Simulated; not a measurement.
# BaSm2CoO5, PBE: a self-consistent calculation at fixed positions

Program: an electronic-structure code (development build), plane waves with its own PAW datasets. The cell is strained, with displaced atoms. It was generated, and needn't be a real material.

## Input

Lengths are in Å, energies in eV and positions fractional. Keys for the starting density, mixing and convergence are left out.

```yaml
crystal:
  lattice:
    - [0.03964, 6.056064, -0.005392]
    - [3.846897, 0.025437, -0.091849]
    - [2.085152, 3.046096, -5.953784]
  atoms:
    - { symbol: Ba, position: [0.999715, 0.99599, 0.996475] }
    - { symbol: Sm, position: [0.713063, 0.206146, 0.579861] }
    - { symbol: Sm, position: [0.291771, 0.801492, 0.406567] }
    - { symbol: Co, position: [0.518142, 0.48563, 0.98759] }
    - { symbol: O, position: [0.499733, 0.023425, 0.001322] }
    - { symbol: O, position: [0.112705, 0.353786, 0.292623] }
    - { symbol: O, position: [0.595279, 0.373584, 0.286028] }
    - { symbol: O, position: [0.894173, 0.663734, 0.704789] }
    - { symbol: O, position: [0.391397, 0.631008, 0.708982] }
kpoints:
  mp_grid: { grid: [4, 5, 3], shift: [0.5, 0.0, 0.5] }
magnetization:
  spin_polarized: false
scf:
  occupations: { method: fermi_dirac }
  lower_state_search: "off"
hamiltonian:
  pseudopotentials: { kind: paw }
  xc: pbe
basis:
  ecutwfc: 420
```

## Result

- Free energy: -30402.5836 eV per cell, -3378.0648 eV per atom (its zero depends on the PAW datasets)
- Energy extrapolated to zero smearing: -30401.7935 eV per cell
- Valence electrons: 89
- k-points at the start of the run: 30
- Spin: not polarised

Electrons near each atom are the smooth valence density's integral over a sphere (radii in Å: Ba 1.40, Sm 1.40, Co 1.39, O 0.95). The spheres may overlap, only waves up to 11 Å⁻¹ are summed, and the values aren't ionic charges.

| Atom | Electrons |
|---|---|
| Ba 1 | 7.35 |
| Sm 2 | 13.73 |
| Sm 3 | 13.75 |
| Co 4 | 16.96 |
| O 5 | 5.72 |
| O 6 | 5.60 |
| O 7 | 5.59 |
| O 8 | 5.60 |
| O 9 | 5.57 |

Long-wave Fourier components of the smooth valence density, as its integral over the cell times exp(-iG·r), in electrons:

| h k l | d, Å | Re | Im |
|---|---|---|---|
| 0 0 1 | 5.900 | -0.01 | 0.29 |
| 1 0 1 | 5.391 | -22.0 | 1.16 |
| 1 0 0 | 5.385 | -20.5 | 1.25 |
| 0 1 1 | 3.707 | -10.8 | -2.44 |
| 0 1 0 | 3.604 | -10.6 | -1.57 |
| 1 0 2 | 3.301 | 1.33 | 1.03 |
| 1 0 -1 | 3.297 | -0.01 | 1.40 |
| 1 1 1 | 3.264 | -7.41 | 1.55 |
| 1 -1 0 | 3.226 | -4.74 | -3.48 |
| 2 0 1 | 3.028 | 19.7 | -2.19 |
| 0 0 2 | 2.950 | 12.4 | 2.31 |
| 1 1 2 | 2.908 | 25.7 | 2.23 |
| 1 -1 -1 | 2.879 | 24.9 | -4.65 |
| 0 1 2 | 2.817 | 0.24 | -4.35 |

This state isn't known to be the ground state.
